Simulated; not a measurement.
# S4Nb2Sn2, PBE with spin-orbit coupling: a self-consistent calculation at fixed positions

Program: an electronic-structure code (development build), plane waves with its own PAW datasets. The cell is strained, with displaced atoms. It was generated, and needn't be a real material.

## Input

Lengths are in Å, energies in eV and positions fractional. Keys for the starting density, mixing and convergence are left out.

```yaml
crystal:
  lattice:
    - [3.304503, -0.012642, 0.012208]
    - [-1.6632, 2.838882, -0.004358]
    - [0.063795, 0.010538, 17.347127]
  atoms:
    - { symbol: S, position: [0.015254, 0.998087, 0.16171] }
    - { symbol: S, position: [0.005252, 0.001149, 0.660929] }
    - { symbol: S, position: [0.971763, 0.964407, 0.340267] }
    - { symbol: S, position: [0.00312, 0.005953, 0.842896] }
    - { symbol: Nb, position: [0.338986, 0.65681, 0.25472], spin: 1, spin_axis: [0.00368, 0.00061, 0.99999] }
    - { symbol: Nb, position: [0.679984, 0.34655, 0.753162], spin: 1, spin_axis: [0.00368, 0.00061, 0.99999] }
    - { symbol: Sn, position: [0.011092, 0.996962, 0.0035] }
    - { symbol: Sn, position: [0.009047, 0.007587, 0.503366] }
kpoints:
  mp_grid: { grid: [6, 6, 1], shift: [0.5, 0.0, 0.0] }
magnetization:
  noncollinear: true
  spin_orbit: true
scf:
  occupations: { method: fermi_dirac, width: 0.1461 }
hamiltonian:
  pseudopotentials: { kind: paw_fr }
  xc: pbe
basis:
  ecutwfc: 420
```

## Result

- Free energy: -24774.5101 eV per cell, -3096.8138 eV per atom (its zero depends on the PAW datasets)
- Energy extrapolated to zero smearing: -24774.4215 eV per cell
- Valence electrons: 78
- k-points at the start of the run: 36
- Spin: spinor wavefunctions, with every site's spin moment under 0.01 μB

Electrons near each atom are the smooth valence density's integral over a sphere (radii in Å: S 1.32, Nb 1.40, Sn 1.40). The spheres may overlap, only waves up to 11 Å⁻¹ are summed, and the values aren't ionic charges.

| Atom | Electrons |
|---|---|
| S 1 | 5.49 |
| S 2 | 5.50 |
| S 3 | 5.60 |
| S 4 | 5.53 |
| Nb 5 | 11.63 |
| Nb 6 | 11.56 |
| Sn 7 | 12.12 |
| Sn 8 | 12.12 |

Long-wave Fourier components of the smooth valence density, as the integral over the cell of the density times exp(-iG·r), in electrons:

| h k l | d, Å | Re | Im |
|---|---|---|---|
| 0 0 1 | 17.347 | -0.07 | -0.08 |
| 0 0 2 | 8.673 | -7.21 | 0.23 |
| 0 0 3 | 5.782 | 0.33 | 0.25 |
| 0 0 4 | 4.337 | 28.8 | -3.23 |
| 0 0 5 | 3.469 | -0.57 | -0.10 |
| 0 0 6 | 2.891 | 12.5 | -0.63 |
| 1 -1 0 | 2.864 | 19.2 | -0.85 |
| 1 0 0 | 2.845 | 18.8 | -0.55 |
| 0 1 0 | 2.833 | 17.6 | 0.32 |
| 1 -1 1 | 2.828 | 10.9 | -1.49 |
| 1 -1 -1 | 2.823 | -10.9 | -0.34 |
| 1 0 1 | 2.810 | -10.7 | 0.51 |
| 1 0 -1 | 2.804 | 10.8 | -0.80 |
| 0 1 1 | 2.796 | 10.9 | -0.15 |

This state isn't known to be the ground state.
